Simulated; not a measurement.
# CH4, a composed functional: a self-consistent calculation at fixed positions

Program: an electronic-structure code (development build), plane waves with its own PAW datasets. The system is an isolated atom, molecule or cluster in a periodic box.

## Input

Lengths are in Å, energies in eV and positions fractional. Keys for the starting density, mixing and convergence are left out.

```yaml
crystal:
  lattice:
    - [13.000458, 0.0, 0.0]
    - [0.0, 12.913125, 0.0]
    - [0.0, 0.0, 13.076822]
  atoms:
    - { symbol: C, position: [0.513390285, 0.480629314, 0.508276424] }
    - { symbol: H, position: [0.533771513, 0.559540512, 0.512859988] }
    - { symbol: H, position: [0.527785978, 0.45216709, 0.434945774] }
    - { symbol: H, position: [0.437500615, 0.468674014, 0.5339441] }
    - { symbol: H, position: [0.562499385, 0.440459488, 0.565054226] }
kpoints:
  mp_grid: { grid: [1, 1, 1], shift: [0.0, 0.0, 0.0] }
magnetization:
  spin_polarized: false
scf:
  occupations: { method: fixed }
  lower_state_search: "off"
hamiltonian:
  pseudopotentials: { kind: paw }
  xc: { exchange: r2scan, correlation: pbesol }
basis:
  ecutwfc: 500
```

## Result

- Free energy: -318.4186 eV per cell, -63.6837 eV per atom (its zero depends on the PAW datasets)
- Valence electrons: 8
- k-points at the start of the run: 1
- Spin: not polarised

Electrons near each atom are the smooth valence density's integral over a sphere (radii in Å: C 1.06, H 0.66). The spheres may overlap, only waves up to 11 Å⁻¹ are summed, and the values aren't ionic charges.

| Atom | Electrons |
|---|---|
| C 1 | 4.73 |
| H 2 | 0.93 |
| H 3 | 0.94 |
| H 4 | 0.93 |
| H 5 | 0.86 |

Long-wave Fourier components of the smooth valence density, as its integral over the cell times exp(-iG·r), in electrons:

| h k l | d, Å | Re | Im |
|---|---|---|---|
| 0 0 1 | 13.077 | -7.62 | 0.48 |
| 1 0 0 | 13.001 | -7.61 | 0.70 |
| 0 1 0 | 12.913 | -7.57 | -0.95 |
| 1 0 1 | 9.220 | 7.21 | -1.09 |
| 1 0 -1 | 9.220 | 7.29 | -0.21 |
| 0 1 1 | 9.188 | 7.28 | 0.42 |
| 0 1 -1 | 9.188 | 7.16 | 1.33 |
| 1 1 0 | 9.162 | 7.28 | 0.25 |
| 1 -1 0 | 9.162 | 7.13 | -1.54 |
| 1 1 1 | 7.503 | -6.96 | 0.20 |
| 1 1 -1 | 7.503 | -6.92 | -0.65 |
| 1 -1 1 | 7.503 | -6.72 | 1.82 |
| 1 -1 -1 | 7.503 | -6.89 | 1.03 |
| 0 0 2 | 6.538 | 6.59 | -0.89 |

This state isn't known to be the ground state.
